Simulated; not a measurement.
# Er4Si4, a composed functional: a self-consistent calculation at fixed positions

Program: an electronic-structure code (development build), plane waves with its own PAW datasets. The cell is disordered. It was generated, and needn't be a real material.

## Input

Lengths are in Å, energies in eV and positions fractional. Keys for the starting density, mixing and convergence are left out.

```yaml
crystal:
  lattice:
    - [5.128804, 0.142345, -0.344095]
    - [0.45234, 6.142769, -0.668568]
    - [-0.88016, 1.264786, 5.45441]
  atoms:
    - { symbol: Er, position: [0.723755, 0.332347, 0.50494] }
    - { symbol: Er, position: [0.047681, 0.632101, 0.849981] }
    - { symbol: Er, position: [0.486688, 0.904844, 0.699774] }
    - { symbol: Er, position: [0.231289, 0.01628, 0.143092] }
    - { symbol: Si, position: [0.401596, 0.305808, 0.825224] }
    - { symbol: Si, position: [0.183947, 0.464519, 0.409338] }
    - { symbol: Si, position: [0.841213, 0.738644, 0.235493] }
    - { symbol: Si, position: [0.718312, 0.106713, 0.121682] }
kpoints:
  mp_grid: { grid: [4, 3, 4], shift: [0.5, 0.5, 0.5] }
magnetization:
  spin_polarized: false
scf:
  occupations: { method: cold, width: 0.0935 }
  lower_state_search: "off"
hamiltonian:
  pseudopotentials: { kind: paw }
  xc: { exchange: { rpbe: 0.67, slater: 0.33 }, correlation: lyp }
basis:
  ecutwfc: 420
```

## Result

- Free energy: -50434.3018 eV per cell, -6304.2877 eV per atom (its zero depends on the PAW datasets)
- Energy extrapolated to zero smearing: -50434.3495 eV per cell
- Valence electrons: 104
- k-points at the start of the run: 24
- Spin: not polarised

Electrons near each atom are the smooth valence density's integral over a sphere (radii in Å: Er 1.40, Si 1.40). The spheres may overlap, only waves up to 11 Å⁻¹ are summed, and the values aren't ionic charges.

| Atom | Electrons |
|---|---|
| Er 1 | 20.23 |
| Er 2 | 20.24 |
| Er 3 | 20.20 |
| Er 4 | 20.29 |
| Si 5 | 3.75 |
| Si 6 | 3.51 |
| Si 7 | 3.55 |
| Si 8 | 3.79 |

Long-wave Fourier components of the smooth valence density, as its integral over the cell times exp(-iG·r), in electrons:

| h k l | d, Å | Re | Im |
|---|---|---|---|
| 0 1 0 | 6.105 | 10.9 | 3.96 |
| 0 0 1 | 5.489 | -0.62 | 15.3 |
| 1 0 0 | 4.979 | -1.81 | -6.28 |
| 0 1 1 | 4.381 | -6.97 | 7.08 |
| 1 0 -1 | 4.192 | 22.6 | -20.0 |
| 1 1 0 | 4.139 | -7.05 | -11.7 |
| 0 1 -1 | 3.836 | 27.4 | 26.3 |
| 1 -1 0 | 3.628 | -36.0 | -25.5 |
| 1 1 -1 | 3.474 | -0.60 | 23.9 |
| 1 -1 -1 | 3.438 | 22.1 | 18.5 |
| 1 0 1 | 3.330 | 10.8 | -31.5 |
| 1 1 1 | 3.158 | -26.2 | -7.97 |
| 0 2 0 | 3.053 | 10.3 | 8.55 |
| 0 2 1 | 2.832 | 7.64 | -34.2 |

This state isn't known to be the ground state.
